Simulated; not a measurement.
# O2Zr6, r2SCANh: a self-consistent calculation at fixed positions

Program: an electronic-structure code (development build), plane waves with its own PAW datasets. The cell is strained, with displaced atoms. It was generated, and needn't be a real material.

## Input

Lengths are in Å, energies in eV and positions fractional. Keys for the starting density, mixing and convergence are left out.

```yaml
crystal:
  lattice:
    - [2.813888, 4.92099, 0.013153]
    - [-2.844618, 4.938732, 0.022341]
    - [0.00176, -3.267651, 5.531291]
  atoms:
    - { symbol: O, position: [0.988117, 0.017199, 0.996049] }
    - { symbol: O, position: [0.477479, 0.499196, 0.513039] }
    - { symbol: Zr, position: [0.604561, 0.91398, 0.741112] }
    - { symbol: Zr, position: [0.246145, 0.612119, 0.758459] }
    - { symbol: Zr, position: [0.927405, 0.217148, 0.747362] }
    - { symbol: Zr, position: [0.442911, 0.068263, 0.267429] }
    - { symbol: Zr, position: [0.771632, 0.378777, 0.233756] }
    - { symbol: Zr, position: [0.083777, 0.757898, 0.256507] }
kpoints:
  mp_grid: { grid: [2, 2, 2], shift: [0, 0, 0] }
magnetization:
  spin_polarized: false
scf:
  occupations: { method: fermi_dirac }
hamiltonian:
  pseudopotentials: { kind: paw }
  xc: r2scanh
basis:
  ecutwfc: 500
```

## Result

The hybrid ran on the mesh above. Its free energy and density were then corrected to a 4×4×3 mesh, by adding the change that an r2SCAN run showed between the two meshes.

- Free energy: -26310.8931 eV per cell, -3288.8616 eV per atom (its zero depends on the PAW datasets)
- Valence electrons: 84
- k-points at the start of the run: 8
- Spin: not polarised

Electrons near each atom are the smooth valence density's integral over a sphere (radii in Å: O 0.95, Zr 1.40). The spheres may overlap, only waves up to 11 Å⁻¹ are summed, and the values aren't ionic charges.

| Atom | Electrons |
|---|---|
| O 1 | 5.82 |
| O 2 | 5.72 |
| Zr 3 | 9.97 |
| Zr 4 | 10.01 |
| Zr 5 | 10.01 |
| Zr 6 | 9.93 |
| Zr 7 | 10.00 |
| Zr 8 | 9.93 |

Long-wave Fourier components of the smooth valence density, as its integral over the cell times exp(-iG·r), in electrons:

| h k l | d, Å | Re | Im |
|---|---|---|---|
| 0 0 1 | 5.543 | -0.67 | 0.69 |
| 0 1 0 | 4.727 | 4.66 | 0.07 |
| 1 1 -1 | 4.717 | 2.08 | -3.19 |
| 1 0 0 | 4.696 | 1.69 | 1.31 |
| 1 1 0 | 4.253 | 13.2 | 2.26 |
| 0 1 -1 | 4.223 | 10.1 | -1.13 |
| 1 0 -1 | 4.216 | 10.1 | 1.41 |
| 0 1 1 | 3.185 | 5.31 | -0.62 |
| 1 0 1 | 3.170 | 10.1 | 1.54 |
| 1 1 -2 | 3.167 | 8.29 | 0.55 |
| 1 2 -1 | 2.850 | -5.84 | -0.57 |
| 2 1 -1 | 2.834 | -8.24 | 3.45 |
| 1 -1 0 | 2.829 | -9.25 | 3.73 |
| 0 0 2 | 2.772 | -23.2 | -0.18 |

This state isn't known to be the ground state.
